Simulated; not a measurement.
# In4Li2Ru2, r2SCAN: a self-consistent calculation at fixed positions

Program: an electronic-structure code (development build), plane waves with its own PAW datasets. The cell is strained, with displaced atoms. It was generated, and needn't be a real material.

## Input

Lengths are in Å, energies in eV and positions fractional. Keys for the starting density, mixing and convergence are left out.

```yaml
crystal:
  lattice:
    - [-3.374783, -0.124111, 3.178763]
    - [3.319756, -0.005536, 3.123735]
    - [0.118575, 6.483346, -0.129648]
  atoms:
    - { symbol: In, position: [0.972512, 0.511635, 0.254053] }
    - { symbol: In, position: [0.528024, 0.012413, 0.7603] }
    - { symbol: In, position: [0.991265, 0.479609, 0.747497] }
    - { symbol: In, position: [0.481142, 0.998775, 0.237905] }
    - { symbol: Li, position: [0.982575, 0.977164, 0.987014] }
    - { symbol: Li, position: [0.510284, 0.501942, 0.504533] }
    - { symbol: Ru, position: [0.988325, 0.005187, 0.500621] }
    - { symbol: Ru, position: [0.507332, 0.496917, 0.997356] }
kpoints:
  mp_grid: { grid: [4, 4, 3], shift: [0.0, 0.5, 0.5] }
magnetization:
  spin_polarized: false
scf:
  occupations: { method: gaussian, width: 0.0138 }
  lower_state_search: "off"
hamiltonian:
  pseudopotentials: { kind: paw }
  xc: r2scan
basis:
  ecutwfc: 500
```

## Result

- Free energy: -34640.2173 eV per cell, -4330.0272 eV per atom (its zero depends on the PAW datasets)
- Energy extrapolated to zero smearing: -34640.2170 eV per cell
- Valence electrons: 90
- k-points at the start of the run: 24
- Spin: not polarised

Electrons near each atom are the smooth valence density's integral over a sphere (radii in Å: In 1.40, Li 1.40, Ru 1.40). The spheres may overlap, only waves up to 11 Å⁻¹ are summed, and the values aren't ionic charges.

| Atom | Electrons |
|---|---|
| In 1 | 11.60 |
| In 2 | 11.62 |
| In 3 | 11.61 |
| In 4 | 11.57 |
| Li 5 | 2.93 |
| Li 6 | 2.85 |
| Ru 7 | 15.15 |
| Ru 8 | 15.22 |

Long-wave Fourier components of the smooth valence density, as its integral over the cell times exp(-iG·r), in electrons:

| h k l | d, Å | Re | Im |
|---|---|---|---|
| 0 0 1 | 6.476 | 1.12 | 0.60 |
| 1 0 0 | 4.623 | 0.03 | 4.83 |
| 0 1 0 | 4.550 | 0.05 | -1.55 |
| 1 0 -1 | 3.862 | -19.3 | -0.41 |
| 0 1 -1 | 3.732 | -19.8 | 0.41 |
| 0 1 1 | 3.715 | -14.7 | 0.39 |
| 1 0 1 | 3.670 | -21.8 | -0.08 |
| 1 -1 0 | 3.345 | -7.51 | -1.27 |
| 0 0 2 | 3.238 | -7.47 | 0.45 |
| 1 1 0 | 3.149 | -7.04 | -0.76 |
| 1 -1 -1 | 3.016 | 3.27 | -1.85 |
| 1 -1 1 | 2.930 | -4.59 | -1.44 |
| 1 1 -1 | 2.878 | 1.42 | -0.61 |
| 1 1 1 | 2.788 | -2.85 | 0.68 |

This state isn't known to be the ground state.
